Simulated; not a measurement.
# I6SnCs2, r2SCAN: a self-consistent calculation at fixed positions

Program: an electronic-structure code (development build), plane waves with its own PAW datasets. The cell is a known structure type with other elements put in, at an estimated volume. It was generated, and needn't be a real material.

## Input

Lengths are in Å, energies in eV and positions fractional. Keys for the starting density, mixing and convergence are left out.

```yaml
crystal:
  lattice:
    - [0.0, 5.712603, 5.712603]
    - [5.712603, 0.0, 5.712603]
    - [5.712603, 5.712603, 0.0]
  atoms:
    - { symbol: I, position: [0.74535, 0.25465, 0.25465] }
    - { symbol: I, position: [0.25465, 0.74535, 0.25465] }
    - { symbol: I, position: [0.25465, 0.74535, 0.74535] }
    - { symbol: I, position: [0.74535, 0.25465, 0.74535] }
    - { symbol: I, position: [0.25465, 0.25465, 0.74535] }
    - { symbol: I, position: [0.74535, 0.74535, 0.25465] }
    - { symbol: Sn, position: [0.5, 0.5, 0.5] }
    - { symbol: Cs, position: [0.25, 0.25, 0.25] }
    - { symbol: Cs, position: [0.75, 0.75, 0.75] }
kpoints:
  mp_grid: { grid: [3, 3, 3], shift: [0.0, 0.0, 0.0] }
magnetization:
  spin_polarized: false
scf:
  occupations: { method: fermi_dirac }
  lower_state_search: "off"
hamiltonian:
  pseudopotentials: { kind: paw }
  xc: r2scan
basis:
  ecutwfc: 500
```

## Result

- Free energy: -62588.0454 eV per cell, -6954.2273 eV per atom (its zero depends on the PAW datasets)
- Energy extrapolated to zero smearing: -62588.0384 eV per cell
- Valence electrons: 134
- k-points at the start of the run: 4
- Spin: not polarised

Electrons near each atom are the smooth valence density's integral over a sphere (radii in Å: I 1.40, Sn 1.40, Cs 1.40). The spheres may overlap, only waves up to 11 Å⁻¹ are summed, and the values aren't ionic charges.

| Atom | Electrons |
|---|---|
| I 1 | 15.13 |
| I 2 | 15.13 |
| I 3 | 15.13 |
| I 4 | 15.13 |
| I 5 | 15.13 |
| I 6 | 15.13 |
| Sn 7 | 12.19 |
| Cs 8 | 6.67 |
| Cs 9 | 6.67 |

Long-wave Fourier components of the smooth valence density, as its integral over the cell times exp(-iG·r), in electrons:

| h k l | d, Å | Re | Im |
|---|---|---|---|
| 0 0 1 | 6.596 | -14.7 | 0.00 |
| 0 1 0 | 6.596 | -14.7 | 0.00 |
| 1 0 0 | 6.596 | -14.7 | 0.00 |
| 1 1 1 | 6.596 | -14.7 | 0.00 |
| 0 1 1 | 5.713 | 27.8 | 0.00 |
| 1 0 1 | 5.713 | 27.8 | 0.00 |
| 1 1 0 | 5.713 | 27.8 | 0.00 |
| 0 1 -1 | 4.039 | -5.81 | 0.00 |
| 1 0 -1 | 4.039 | -5.81 | 0.00 |
| 1 1 2 | 4.039 | -5.81 | 0.00 |
| 1 2 1 | 4.039 | -5.81 | 0.00 |
| 1 -1 0 | 4.039 | -5.81 | 0.00 |
| 2 1 1 | 4.039 | -5.81 | 0.00 |
| 0 1 2 | 3.445 | -8.32 | 0.00 |

This state isn't known to be the ground state.
